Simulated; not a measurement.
# Zn2GaCuSe4, LDA: a self-consistent calculation at fixed positions

Program: an electronic-structure code (development build), plane waves with its own PAW datasets. The cell is a known structure type with other elements put in, then strained and with its atoms displaced. It was generated, and needn't be a real material.

## Input

Lengths are in Å, energies in eV and positions fractional. Keys for the starting density, mixing and convergence are left out.

```yaml
crystal:
  lattice:
    - [-0.078593, 5.467607, 0.018684]
    - [5.600808, -0.078593, 0.105373]
    - [2.65709, 2.676064, -5.29755]
  atoms:
    - { symbol: Zn, position: [0.738265, 0.239425, 0.495181] }
    - { symbol: Zn, position: [0.244184, 0.746675, 0.503117] }
    - { symbol: Ga, position: [0.013677, 0.002352, 0.002701] }
    - { symbol: Cu, position: [0.516778, 0.50127, 0.994684] }
    - { symbol: Se, position: [0.639391, 0.621704, 0.24732] }
    - { symbol: Se, position: [0.364071, 0.895561, 0.752484] }
    - { symbol: Se, position: [0.133528, 0.126977, 0.237017] }
    - { symbol: Se, position: [0.899592, 0.364009, 0.737913] }
kpoints:
  mp_grid: { grid: [4, 4, 4], shift: [0.5, 0.0, 0.0] }
magnetization:
  spin_polarized: true
  magnetic_field: 72.45
scf:
  occupations: { method: fermi_dirac }
hamiltonian:
  pseudopotentials: { kind: paw }
  xc: lda
basis:
  ecutwfc: 420
```

## Result

- Free energy: -38292.0734 eV per cell, -4786.5092 eV per atom (its zero depends on the PAW datasets)
- Energy extrapolated to zero smearing: -38292.0733 eV per cell
- Valence electrons: 120
- k-points at the start of the run: 32
- Spin: collinear, with every site's spin moment under 0.01 μB

Electrons near each atom are the smooth valence density's integral over a sphere (radii in Å: Zn 1.40, Ga 1.40, Cu 1.40, Se 1.40). The spheres may overlap, only waves up to 11 Å⁻¹ are summed, and the values aren't ionic charges.

| Atom | Electrons |
|---|---|
| Zn 1 | 11.61 |
| Zn 2 | 11.51 |
| Ga 3 | 12.56 |
| Cu 4 | 18.64 |
| Se 5 | 15.24 |
| Se 6 | 15.32 |
| Se 7 | 15.30 |
| Se 8 | 15.24 |

Long-wave Fourier components of the smooth valence density, as its integral over the cell times exp(-iG·r), in electrons:

| h k l | d, Å | Re | Im |
|---|---|---|---|
| 0 0 1 | 5.357 | 8.16 | 0.29 |
| 0 1 0 | 5.040 | -4.04 | -2.31 |
| 1 0 0 | 4.884 | -3.91 | -1.07 |
| 0 1 1 | 4.884 | -3.88 | 1.67 |
| 1 0 1 | 4.854 | -2.92 | 0.41 |
| 1 -1 0 | 3.967 | 7.68 | -4.13 |
| 1 1 1 | 3.855 | 7.28 | -5.05 |
| 1 -1 1 | 3.222 | 41.6 | -46.7 |
| 1 1 0 | 3.178 | 38.2 | -46.0 |
| 1 -1 -1 | 3.156 | 45.1 | 41.7 |
| 1 1 2 | 3.083 | 40.3 | 44.2 |
| 0 1 -1 | 3.064 | -5.73 | -0.96 |
| 1 0 -1 | 3.000 | -7.97 | -1.07 |
| 1 0 2 | 2.979 | -8.34 | -1.57 |

This state isn't known to be the ground state.
